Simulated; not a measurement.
# Si2Au2Lu2, r2SCAN: a self-consistent calculation at fixed positions

Program: an electronic-structure code (development build), plane waves with its own PAW datasets. The cell is a known structure type with other elements put in, at an estimated volume. It was generated, and needn't be a real material.

## Input

Lengths are in Å, energies in eV and positions fractional. Keys for the starting density, mixing and convergence are left out.

```yaml
crystal:
  lattice:
    - [2.150566, 3.724885, 0.0]
    - [-2.150566, 3.724885, 0.0]
    - [0.0, 0.0, 7.331712]
  atoms:
    - { symbol: Si, position: [0.3333, 0.3334, 0.75] }
    - { symbol: Si, position: [0.6666, 0.6667, 0.25] }
    - { symbol: Au, position: [0.3333, 0.3334, 0.25] }
    - { symbol: Au, position: [0.6666, 0.6667, 0.75] }
    - { symbol: Lu, position: [0.0, 0.0, 0.0] }
    - { symbol: Lu, position: [0.0, 0.0, 0.5] }
kpoints:
  mp_grid: { grid: [5, 5, 3], shift: [0.0, 0.0, 0.0] }
magnetization:
  spin_polarized: false
scf:
  occupations: { method: fermi_dirac, width: 0.0913 }
  lower_state_search: "off"
hamiltonian:
  pseudopotentials: { kind: paw }
  xc: r2scan
basis:
  ecutwfc: 500
```

## Result

- Free energy: -57097.3572 eV per cell, -9516.2262 eV per atom (its zero depends on the PAW datasets)
- Energy extrapolated to zero smearing: -57097.3339 eV per cell
- Valence electrons: 96
- k-points at the start of the run: 18
- Spin: not polarised

Electrons near each atom are the smooth valence density's integral over a sphere (radii in Å: Si 1.40, Au 1.40, Lu 1.40). The spheres may overlap, only waves up to 11 Å⁻¹ are summed, and the values aren't ionic charges.

| Atom | Electrons |
|---|---|
| Si 1 | 3.56 |
| Si 2 | 3.56 |
| Au 3 | 18.14 |
| Au 4 | 18.14 |
| Lu 5 | 22.80 |
| Lu 6 | 22.80 |

Long-wave Fourier components of the smooth valence density, as the integral over the cell of the density times exp(-iG·r), in electrons:

| h k l | d, Å | Re | Im |
|---|---|---|---|
| 0 1 0 | 3.725 | 22.7 | 0.00 |
| 1 0 0 | 3.725 | 22.7 | 0.00 |
| 1 1 0 | 3.725 | 22.7 | 0.00 |
| 0 0 2 | 3.666 | 7.46 | 0.00 |
| 0 1 1 | 3.321 | -19.6 | 0.01 |
| 0 1 -1 | 3.321 | 19.6 | -0.01 |
| 1 0 1 | 3.321 | -19.6 | -0.01 |
| 1 0 -1 | 3.321 | 19.6 | 0.01 |
| 1 1 1 | 3.321 | 19.6 | 0.00 |
| 1 1 -1 | 3.321 | -19.6 | 0.00 |
| 0 1 2 | 2.613 | 42.2 | 0.00 |
| 0 1 -2 | 2.613 | 42.2 | 0.00 |
| 1 0 2 | 2.613 | 42.2 | 0.00 |
| 1 0 -2 | 2.613 | 42.2 | 0.00 |

This state isn't known to be the ground state.
